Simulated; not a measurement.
# Yb2Bi2Au2, PBE: a self-consistent calculation at fixed positions

Program: an electronic-structure code (development build), plane waves with its own PAW datasets. The cell is strained, with displaced atoms. It was generated, and needn't be a real material.

## Input

Lengths are in Å, energies in eV and positions fractional. Keys for the starting density, mixing and convergence are left out.

```yaml
crystal:
  lattice:
    - [-3.444556, 6.920871, 3.442334]
    - [3.445552, -0.001274, 3.445879]
    - [3.448346, 3.464364, -0.004068]
  atoms:
    - { symbol: Yb, position: [0.140014, 0.392782, 0.25141] }
    - { symbol: Yb, position: [0.640323, 0.905025, 0.195493] }
    - { symbol: Bi, position: [0.222331, 0.792703, 0.50016] }
    - { symbol: Bi, position: [0.733543, 0.241538, 0.529868] }
    - { symbol: Au, position: [0.019695, 0.999728, 0.000947] }
    - { symbol: Au, position: [0.488262, 0.45334, 0.019838] }
kpoints:
  mp_grid: { grid: [3, 4, 5], shift: [0.0, 0.5, 0.0] }
magnetization:
  spin_polarized: false
scf:
  occupations: { method: fermi_dirac }
  lower_state_search: "off"
hamiltonian:
  pseudopotentials: { kind: paw }
  xc: pbe
basis:
  ecutwfc: 420
```

## Result

- Free energy: -78682.7443 eV per cell, -13113.7907 eV per atom (its zero depends on the PAW datasets)
- Energy extrapolated to zero smearing: -78682.6105 eV per cell
- Valence electrons: 116
- k-points at the start of the run: 30
- Spin: not polarised

Electrons near each atom are the smooth valence density's integral over a sphere (radii in Å: Yb 1.40, Bi 1.40, Au 1.40). The spheres may overlap, only waves up to 11 Å⁻¹ are summed, and the values aren't ionic charges.

| Atom | Electrons |
|---|---|
| Yb 1 | 22.24 |
| Yb 2 | 22.18 |
| Bi 3 | 12.99 |
| Bi 4 | 13.00 |
| Au 5 | 17.80 |
| Au 6 | 17.82 |

Long-wave Fourier components of the smooth valence density, as its integral over the cell times exp(-iG·r), in electrons:

| h k l | d, Å | Re | Im |
|---|---|---|---|
| 1 0 0 | 7.967 | 0.89 | -3.31 |
| 1 0 1 | 4.176 | -7.89 | 3.11 |
| 0 1 0 | 4.160 | 4.83 | -5.83 |
| 0 1 1 | 4.158 | 2.47 | 1.59 |
| 0 0 1 | 3.991 | 14.5 | -36.5 |
| 1 -1 0 | 3.986 | 6.78 | 27.8 |
| 1 1 1 | 3.984 | 10.7 | 40.1 |
| 2 0 0 | 3.983 | 1.30 | -43.9 |
| 2 0 1 | 3.463 | 8.50 | 1.10 |
| 1 1 0 | 3.447 | 8.79 | 12.3 |
| 1 -1 -1 | 3.447 | 8.13 | 7.17 |
| 2 -1 0 | 3.169 | -2.94 | -3.67 |
| 2 1 1 | 3.168 | 2.79 | -10.6 |
| 1 0 -1 | 3.166 | -1.84 | 1.57 |

This state isn't known to be the ground state.
